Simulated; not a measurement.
# In4Ni2S8, r2SCAN: a self-consistent calculation at fixed positions

Program: an electronic-structure code (development build), plane waves with its own PAW datasets. The cell is strained, with displaced atoms. It was generated, and needn't be a real material.

## Input

Lengths are in Å, energies in eV and positions fractional. Keys for the starting density, mixing and convergence are left out.

```yaml
crystal:
  lattice:
    - [-0.164731, 5.440234, 5.483691]
    - [5.432793, -0.029733, 5.348692]
    - [5.326599, 5.199042, 0.076461]
  atoms:
    - { symbol: In, position: [0.626278, 0.624341, 0.623666] }
    - { symbol: In, position: [0.118543, 0.632456, 0.626961] }
    - { symbol: In, position: [0.619102, 0.624245, 0.12246] }
    - { symbol: In, position: [0.629246, 0.125637, 0.625752] }
    - { symbol: Ni, position: [0.008093, 0.002092, 0.994203] }
    - { symbol: Ni, position: [0.250341, 0.247438, 0.244958] }
    - { symbol: S, position: [0.378133, 0.383366, 0.383495] }
    - { symbol: S, position: [0.400088, 0.864711, 0.868295] }
    - { symbol: S, position: [0.394326, 0.378951, 0.845539] }
    - { symbol: S, position: [0.868423, 0.402026, 0.864118] }
    - { symbol: S, position: [0.850763, 0.383695, 0.375776] }
    - { symbol: S, position: [0.86379, 0.869077, 0.864111] }
    - { symbol: S, position: [0.383638, 0.847499, 0.384817] }
    - { symbol: S, position: [0.865855, 0.861171, 0.413035] }
kpoints:
  mp_grid: { grid: [3, 3, 3], shift: [0.0, 0.5, 0.5] }
magnetization:
  spin_polarized: false
scf:
  occupations: { method: fermi_dirac }
  lower_state_search: "off"
hamiltonian:
  pseudopotentials: { kind: paw }
  xc: r2scan
basis:
  ecutwfc: 500
```

## Result

- Free energy: -41390.2439 eV per cell, -2956.4460 eV per atom (its zero depends on the PAW datasets)
- Energy extrapolated to zero smearing: -41389.9932 eV per cell
- Valence electrons: 136
- k-points at the start of the run: 14
- Spin: not polarised

Electrons near each atom are the smooth valence density's integral over a sphere (radii in Å: In 1.40, Ni 1.38, S 1.32). The spheres may overlap, only waves up to 11 Å⁻¹ are summed, and the values aren't ionic charges.

| Atom | Electrons |
|---|---|
| In 1 | 11.43 |
| In 2 | 11.43 |
| In 3 | 11.43 |
| In 4 | 11.44 |
| Ni 5 | 17.04 |
| Ni 6 | 17.09 |
| S 7 | 5.30 |
| S 8 | 5.35 |
| S 9 | 5.34 |
| S 10 | 5.34 |
| S 11 | 5.33 |
| S 12 | 5.35 |
| S 13 | 5.33 |
| S 14 | 5.36 |

Long-wave Fourier components of the smooth valence density, as its integral over the cell times exp(-iG·r), in electrons:

| h k l | d, Å | Re | Im |
|---|---|---|---|
| 1 0 0 | 6.433 | -1.24 | 0.98 |
| 0 1 0 | 6.220 | -0.83 | 1.37 |
| 1 1 1 | 6.178 | -2.16 | -1.92 |
| 0 0 1 | 6.059 | -0.73 | 2.29 |
| 0 1 1 | 5.457 | -0.74 | -0.26 |
| 1 1 0 | 5.375 | 0.58 | -1.30 |
| 1 0 1 | 5.327 | -1.85 | -0.67 |
| 1 -1 0 | 3.910 | 30.2 | -1.36 |
| 2 1 1 | 3.859 | 30.0 | -1.40 |
| 1 0 -1 | 3.847 | 30.1 | -2.58 |
| 1 2 1 | 3.811 | 29.9 | 0.65 |
| 1 1 2 | 3.720 | 29.9 | 0.32 |
| 0 1 -1 | 3.712 | 29.9 | -1.80 |
| 1 -1 -1 | 3.346 | 24.8 | 24.4 |

This state isn't known to be the ground state.
